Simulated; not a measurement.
# Ho4Ge8Ir4, r2SCAN: a self-consistent calculation at fixed positions

Program: an electronic-structure code (development build), plane waves with its own PAW datasets. The cell is a crystal's, with a point defect. It was generated, and needn't be a real material.

## Input

Lengths are in Å, energies in eV and positions fractional. Keys for the starting density, mixing and convergence are left out.

```yaml
crystal:
  lattice:
    - [0.060707, 0.06459, 8.776702]
    - [4.231059, -0.03466, 0.02921]
    - [2.019906, 7.911407, -4.315221]
  atoms:
    - { symbol: Ho, position: [0.248154, 0.0127, 0.995297] }
    - { symbol: Ho, position: [0.749816, 0.001144, 0.004389] }
    - { symbol: Ge, position: [0.087307, 0.421841, 0.170356] }
    - { symbol: Ir, position: [0.917336, 0.596057, 0.833279] }
    - { symbol: Ge, position: [0.576336, 0.418521, 0.148853] }
    - { symbol: Ge, position: [0.425091, 0.570461, 0.847732] }
    - { symbol: Ho, position: [0.728247, 0.77942, 0.436909] }
    - { symbol: Ho, position: [0.279886, 0.213663, 0.561296] }
    - { symbol: Ge, position: [0.641742, 0.204689, 0.5887] }
    - { symbol: Ge, position: [0.047437, 0.7982, 0.409087] }
    - { symbol: Ge, position: [0.363077, 0.809192, 0.414595] }
    - { symbol: Ge, position: [0.951798, 0.190151, 0.590546] }
    - { symbol: Ir, position: [0.372182, 0.353291, 0.28698] }
    - { symbol: Ir, position: [0.079634, 0.646443, 0.705202] }
    - { symbol: Ge, position: [0.616242, 0.642699, 0.713058] }
    - { symbol: Ir, position: [0.91748, 0.34693, 0.292699] }
kpoints:
  mp_grid: { grid: [3, 5, 3], shift: [0.0, 0.0, 0.0] }
magnetization:
  spin_polarized: false
scf:
  occupations: { method: fermi_dirac, width: 0.021 }
  lower_state_search: standard
hamiltonian:
  pseudopotentials: { kind: paw }
  xc: r2scan
basis:
  ecutwfc: 500
```

## Result

- Free energy: -127536.2976 eV per cell, -7971.0186 eV per atom (its zero depends on the PAW datasets)
- Energy extrapolated to zero smearing: -127536.2171 eV per cell
- Valence electrons: 264
- k-points at the start of the run: 23
- Spin: not polarised

Electrons near each atom are the smooth valence density's integral over a sphere (radii in Å: Ho 1.40, Ge 1.40, Ir 1.40). The spheres may overlap, only waves up to 11 Å⁻¹ are summed, and the values aren't ionic charges.

| Atom | Electrons |
|---|---|
| Ho 1 | 18.82 |
| Ho 2 | 18.84 |
| Ge 3 | 13.64 |
| Ir 4 | 16.33 |
| Ge 5 | 13.13 |
| Ge 6 | 13.16 |
| Ho 7 | 19.13 |
| Ho 8 | 19.14 |
| Ge 9 | 13.25 |
| Ge 10 | 13.52 |
| Ge 11 | 13.46 |
| Ge 12 | 13.50 |
| Ir 13 | 16.40 |
| Ir 14 | 16.59 |
| Ge 15 | 13.53 |
| Ir 16 | 16.45 |

Long-wave Fourier components of the smooth valence density, as the integral over the cell of the density times exp(-iG·r), in electrons:

| h k l | d, Å | Re | Im |
|---|---|---|---|
| 0 0 1 | 7.960 | -27.3 | -0.31 |
| 1 0 0 | 7.734 | 10.3 | -0.76 |
| 1 0 -1 | 7.637 | 1.82 | -1.42 |
| 1 0 1 | 4.571 | -10.8 | 2.49 |
| 1 0 -2 | 4.511 | -10.5 | -0.58 |
| 2 0 -1 | 4.388 | -18.9 | -5.38 |
| 0 1 0 | 4.105 | -16.5 | -1.84 |
| 0 1 1 | 4.072 | -23.5 | -0.90 |
| 0 0 2 | 3.980 | 12.3 | 1.90 |
| 2 0 0 | 3.867 | -9.47 | 3.76 |
| 1 1 0 | 3.832 | -14.5 | 3.32 |
| 2 0 -2 | 3.819 | -11.7 | -0.86 |
| 1 -1 -1 | 3.790 | -13.5 | 0.68 |
| 1 1 -1 | 3.464 | 9.31 | -0.19 |

This state isn't known to be the ground state. Spin polarisation was switched off, and a magnetic state may lie much lower.
